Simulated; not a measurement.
# O3CrIn, HSE06: a self-consistent calculation at fixed positions

Program: an electronic-structure code (development build), plane waves with its own PAW datasets. The cell is a known structure type with other elements put in, then strained and with its atoms displaced. It was generated, and needn't be a real material.

## Input

Lengths are in Å, energies in eV and positions fractional. Keys for the starting density, mixing and convergence are left out.

```yaml
crystal:
  lattice:
    - [3.774018, -0.157165, -0.007607]
    - [-0.157165, 3.783097, 0.084077]
    - [-0.007607, 0.084077, 3.83751]
  atoms:
    - { symbol: O, position: [0.526115, 0.476448, 0.985336], spin: 0.0 }
    - { symbol: O, position: [0.016741, 0.495348, 0.506724], spin: 0.0 }
    - { symbol: O, position: [0.530869, 0.004228, 0.487036], spin: 0.0 }
    - { symbol: Cr, position: [0.455705, 0.476736, 0.493254], spin: 3.0 }
    - { symbol: In, position: [0.99368, 0.011916, 0.008537], spin: 0.0 }
kpoints:
  mp_grid: { grid: [3, 3, 3], shift: [0, 0, 0] }
magnetization:
  spin_polarized: true
scf:
  occupations: { method: gaussian, width: 0.0183 }
hamiltonian:
  pseudopotentials: { kind: paw }
  xc: hse06
basis:
  ecutwfc: 420
```

## Result

The hybrid ran on the mesh above. Its free energy and density were then corrected to a 5×5×5 mesh, by adding the change that a PBE run showed between the two meshes.

- Free energy: -10678.7041 eV per cell, -2135.7408 eV per atom (its zero depends on the PAW datasets)
- Valence electrons: 45
- k-points at the start of the run: 14
- Spin: collinear
- Total spin moment of the cell: about 2.7 μB

Electrons near each atom are the smooth valence density's integral over a sphere (radii in Å: O 0.95, Cr 1.40, In 1.40). The spheres may overlap, only waves up to 11 Å⁻¹ are summed, and the values aren't ionic charges. The spin moments are the program's own, from other spheres that don't overlap.

| Atom | Electrons | Spin moment, μB |
|---|---|---|
| O 1 | 5.72 | 0.05 |
| O 2 | 5.82 | -0.04 |
| O 3 | 5.74 | 0.00 |
| Cr 4 | 15.13 | 1.88 |
| In 5 | 11.00 | 0.03 |

Long-wave Fourier components of the smooth valence density, as its integral over the cell times exp(-iG·r), in electrons:

| h k l | d, Å | Re | Im |
|---|---|---|---|
| 0 0 1 | 3.835 | -6.75 | -0.65 |
| 0 1 0 | 3.771 | -6.62 | -3.23 |
| 1 0 0 | 3.764 | -6.26 | -1.26 |
| 1 -1 0 | 2.782 | 11.2 | 1.97 |
| 0 1 1 | 2.750 | 11.3 | -0.56 |
| 1 0 -1 | 2.688 | 10.9 | 2.86 |
| 1 0 1 | 2.685 | 10.7 | 3.09 |
| 0 1 -1 | 2.631 | 10.9 | 1.25 |
| 1 1 0 | 2.560 | 10.1 | 4.34 |
| 1 -1 -1 | 2.288 | 8.49 | -2.37 |
| 1 -1 1 | 2.217 | 8.52 | -2.61 |
| 1 1 1 | 2.158 | 8.93 | -4.33 |
| 1 1 -1 | 2.101 | 8.26 | -3.95 |
| 0 0 2 | 1.917 | 19.2 | 0.79 |

This state isn't known to be the ground state. A hybrid can settle in a wrong state on a partly filled d or f shell, so these values are doubtful.
